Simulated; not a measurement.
# NbN6Ba2Tb, PBE +U: a self-consistent calculation at fixed positions

Program: an electronic-structure code (development build), plane waves with its own PAW datasets. The cell is a known structure type with other elements put in, then strained and with its atoms displaced. It was generated, and needn't be a real material.

## Input

Lengths are in Å, energies in eV and positions fractional. Keys for the starting density, mixing and convergence are left out.

```yaml
crystal:
  lattice:
    - [-0.064799, 6.023727, -0.351873]
    - [6.109055, -0.064799, -0.019011]
    - [3.0356, 3.228825, -4.420256]
  atoms:
    - { symbol: Nb, position: [0.51141, 0.489157, 0.999055] }
    - { symbol: "N", position: [0.293956, 0.239088, 0.010964] }
    - { symbol: "N", position: [0.246873, 0.708407, 0.987228] }
    - { symbol: "N", position: [0.715412, 0.758128, 0.985377] }
    - { symbol: "N", position: [0.745061, 0.284148, 0.010363] }
    - { symbol: Ba, position: [0.752872, 0.260676, 0.499877] }
    - { symbol: Ba, position: [0.259728, 0.750771, 0.499716] }
    - { symbol: "N", position: [0.25538, 0.283808, 0.452723] }
    - { symbol: "N", position: [0.722155, 0.709303, 0.570315] }
    - { symbol: Tb, position: [0.010958, 0.007854, 0.002452] }
kpoints:
  mp_grid: { grid: [4, 4, 4], shift: [0.5, 0.0, 0.0] }
magnetization:
  spin_polarized: true
scf:
  occupations: { method: fermi_dirac }
hamiltonian:
  pseudopotentials: { kind: paw }
  xc: pbe
  hubbard:
    projectors: all-electron-ortho-atomic
    sites:
      - { species: Nb, l: d, u_eff: 1.96 }
      - { species: Tb, l: f, u_eff: 2.75 }
total_charge: 1
basis:
  ecutwfc: 420
```

## Result

- Free energy: -28707.2912 eV per cell, -2870.7291 eV per atom (its zero depends on the PAW datasets)
- Energy extrapolated to zero smearing: -28707.1728 eV per cell
- Valence electrons: 81
- k-points at the start of the run: 32
- Spin: collinear
- Total spin moment of the cell: about 1.8 μB

Electrons near each atom are the smooth valence density's integral over a sphere (radii in Å: Nb 1.40, N 1.02, Ba 1.40, Tb 1.40). The spheres may overlap, only waves up to 11 Å⁻¹ are summed, and the values aren't ionic charges. The spin moments are the program's own, from other spheres that don't overlap.

| Atom | Electrons | Spin moment, μB |
|---|---|---|
| Nb 1 | 12.80 | 0.04 |
| N 2 | 4.75 | -0.49 |
| N 3 | 4.58 | -0.93 |
| N 4 | 4.65 | -0.61 |
| N 5 | 4.74 | -0.56 |
| Ba 6 | 7.37 | -0.03 |
| Ba 7 | 7.37 | -0.02 |
| N 8 | 4.70 | -0.47 |
| N 9 | 4.80 | -0.41 |
| Tb 10 | 16.85 | 6.05 |

Long-wave Fourier components of the smooth valence density, as its integral over the cell times exp(-iG·r), in electrons:

| h k l | d, Å | Re | Im |
|---|---|---|---|
| 1 0 1 | 5.177 | 1.04 | -0.56 |
| 0 1 1 | 4.965 | 1.72 | -1.80 |
| 0 1 0 | 4.926 | 1.41 | -1.54 |
| 1 0 0 | 4.634 | 2.02 | -0.31 |
| 1 -1 0 | 4.325 | 20.2 | -1.44 |
| 1 1 1 | 4.231 | 20.2 | -0.35 |
| 0 0 1 | 4.213 | 20.9 | 0.56 |
| 1 -1 1 | 3.144 | 19.7 | -1.48 |
| 1 1 2 | 3.127 | 19.5 | -1.48 |
| 0 2 1 | 3.054 | 19.5 | -1.55 |
| 2 0 1 | 2.996 | 19.0 | -2.86 |
| 1 -1 -1 | 2.906 | 17.8 | -2.12 |
| 1 1 0 | 2.862 | 17.3 | -1.94 |
| 1 0 2 | 2.666 | 6.45 | -0.88 |

This state isn't known to be the ground state. An open f shell has many self-consistent states, and a run often ends in a higher one.
